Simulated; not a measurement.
# TbO4BrBi2, PBE: a self-consistent calculation at fixed positions

Program: an electronic-structure code (development build), plane waves with its own PAW datasets. The cell is strained, with displaced atoms. It was generated, and needn't be a real material.

## Input

Lengths are in Å, energies in eV and positions fractional. Keys for the starting density, mixing and convergence are left out.

```yaml
crystal:
  lattice:
    - [3.934569, 0.003051, 0.000429]
    - [0.003051, 3.935431, 0.003809]
    - [0.001012, 0.008989, 9.247131]
  atoms:
    - { symbol: Tb, position: [0.9691, 0.023516, 0.99671] }
    - { symbol: O, position: [0.482472, 0.998228, 0.849789] }
    - { symbol: O, position: [0.032363, 0.525377, 0.846577] }
    - { symbol: O, position: [0.499141, 0.044841, 0.149223] }
    - { symbol: O, position: [0.981919, 0.47088, 0.155512] }
    - { symbol: Br, position: [0.00136, 0.982584, 0.496162] }
    - { symbol: Bi, position: [0.504955, 0.519102, 0.741323] }
    - { symbol: Bi, position: [0.514215, 0.495604, 0.276803] }
kpoints:
  mp_grid: { grid: [5, 5, 2], shift: [0.0, 0.0, 0.5] }
magnetization:
  spin_polarized: false
scf:
  occupations: { method: fermi_dirac }
  lower_state_search: "off"
hamiltonian:
  pseudopotentials: { kind: paw }
  xc: pbe
basis:
  ecutwfc: 420
```

## Result

- Free energy: -39789.0140 eV per cell, -4973.6268 eV per atom (its zero depends on the PAW datasets)
- Energy extrapolated to zero smearing: -39788.6538 eV per cell
- Valence electrons: 80
- k-points at the start of the run: 25
- Spin: not polarised

Electrons near each atom are the smooth valence density's integral over a sphere (radii in Å: Tb 1.40, O 0.95, Br 1.40, Bi 1.40). The spheres may overlap, only waves up to 11 Å⁻¹ are summed, and the values aren't ionic charges.

| Atom | Electrons |
|---|---|
| Tb 1 | 16.86 |
| O 2 | 5.70 |
| O 3 | 5.71 |
| O 4 | 5.66 |
| O 5 | 5.66 |
| Br 6 | 6.06 |
| Bi 7 | 12.82 |
| Bi 8 | 12.72 |

Long-wave Fourier components of the smooth valence density, as its integral over the cell times exp(-iG·r), in electrons:

| h k l | d, Å | Re | Im |
|---|---|---|---|
| 0 0 1 | 9.247 | 21.8 | 0.34 |
| 0 0 2 | 4.624 | -8.61 | 3.26 |
| 0 1 0 | 3.935 | -1.76 | -2.15 |
| 1 0 0 | 3.935 | -1.92 | 2.76 |
| 0 1 1 | 3.624 | 7.76 | -2.94 |
| 1 0 1 | 3.621 | 13.1 | 1.75 |
| 1 0 -1 | 3.620 | 8.80 | 1.88 |
| 0 1 -1 | 3.619 | 15.4 | -3.56 |
| 0 0 3 | 3.082 | -3.60 | -0.32 |
| 0 1 2 | 3.000 | 27.5 | -2.73 |
| 1 0 2 | 2.997 | 30.4 | 0.53 |
| 1 0 -2 | 2.996 | 27.4 | 2.66 |
| 0 1 -2 | 2.994 | 32.4 | -0.70 |
| 1 1 0 | 2.785 | 11.2 | 0.14 |

This state isn't known to be the ground state.
